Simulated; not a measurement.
# CdF2Br2, PBE: a self-consistent calculation at fixed positions

Program: an electronic-structure code (development build), plane waves with its own PAW datasets. The system is an isolated atom, molecule or cluster in a periodic box.

## Input

Lengths are in Å, energies in eV and positions fractional. Keys for the starting density, mixing and convergence are left out.

```yaml
crystal:
  lattice:
    - [13.447189, 0.0, 0.0]
    - [0.0, 13.447189, 0.0]
    - [0.0, 0.0, 13.447189]
  atoms:
    - { symbol: Cd, position: [0.5, 0.5, 0.5] }
    - { symbol: F, position: [0.646919242, 0.5, 0.5] }
    - { symbol: F, position: [0.5, 0.646919242, 0.5] }
    - { symbol: Br, position: [0.305548159, 0.5, 0.5] }
    - { symbol: Br, position: [0.5, 0.305548159, 0.5] }
kpoints:
  mp_grid: { grid: [1, 1, 1], shift: [0.0, 0.0, 0.0] }
magnetization:
  spin_polarized: false
scf:
  occupations: { method: gaussian, width: 0.0172 }
  lower_state_search: "off"
hamiltonian:
  pseudopotentials: { kind: paw }
  xc: pbe
basis:
  ecutwfc: 420
```

## Result

- Free energy: -15434.3812 eV per cell, -3086.8762 eV per atom (its zero depends on the PAW datasets)
- Energy extrapolated to zero smearing: -15434.3752 eV per cell
- Valence electrons: 48
- k-points at the start of the run: 1
- Spin: not polarised

Electrons near each atom are the smooth valence density's integral over a sphere (radii in Å: Cd 1.40, F 0.96, Br 1.40). The spheres may overlap, only waves up to 11 Å⁻¹ are summed, and the values aren't ionic charges.

| Atom | Electrons |
|---|---|
| Cd 1 | 18.86 |
| F 2 | 6.59 |
| F 3 | 6.59 |
| Br 4 | 5.84 |
| Br 5 | 5.84 |

Long-wave Fourier components of the smooth valence density, as its integral over the cell times exp(-iG·r), in electrons:

| h k l | d, Å | Re | Im |
|---|---|---|---|
| 0 0 1 | 13.447 | -46.7 | 0.00 |
| 0 1 0 | 13.447 | -39.5 | -0.61 |
| 1 0 0 | 13.447 | -39.5 | -0.61 |
| 0 1 1 | 9.509 | 38.5 | 0.40 |
| 0 1 -1 | 9.509 | 38.5 | 0.40 |
| 1 0 1 | 9.509 | 38.5 | 0.40 |
| 1 0 -1 | 9.509 | 38.5 | 0.40 |
| 1 1 0 | 9.509 | 31.5 | 0.78 |
| 1 -1 0 | 9.509 | 31.5 | 0.00 |
| 1 1 1 | 7.764 | -30.8 | -0.38 |
| 1 1 -1 | 7.764 | -30.8 | -0.38 |
| 1 -1 1 | 7.764 | -30.8 | 0.00 |
| 1 -1 -1 | 7.764 | -30.8 | 0.00 |
| 0 0 2 | 6.724 | 43.1 | 0.00 |

This state isn't known to be the ground state.
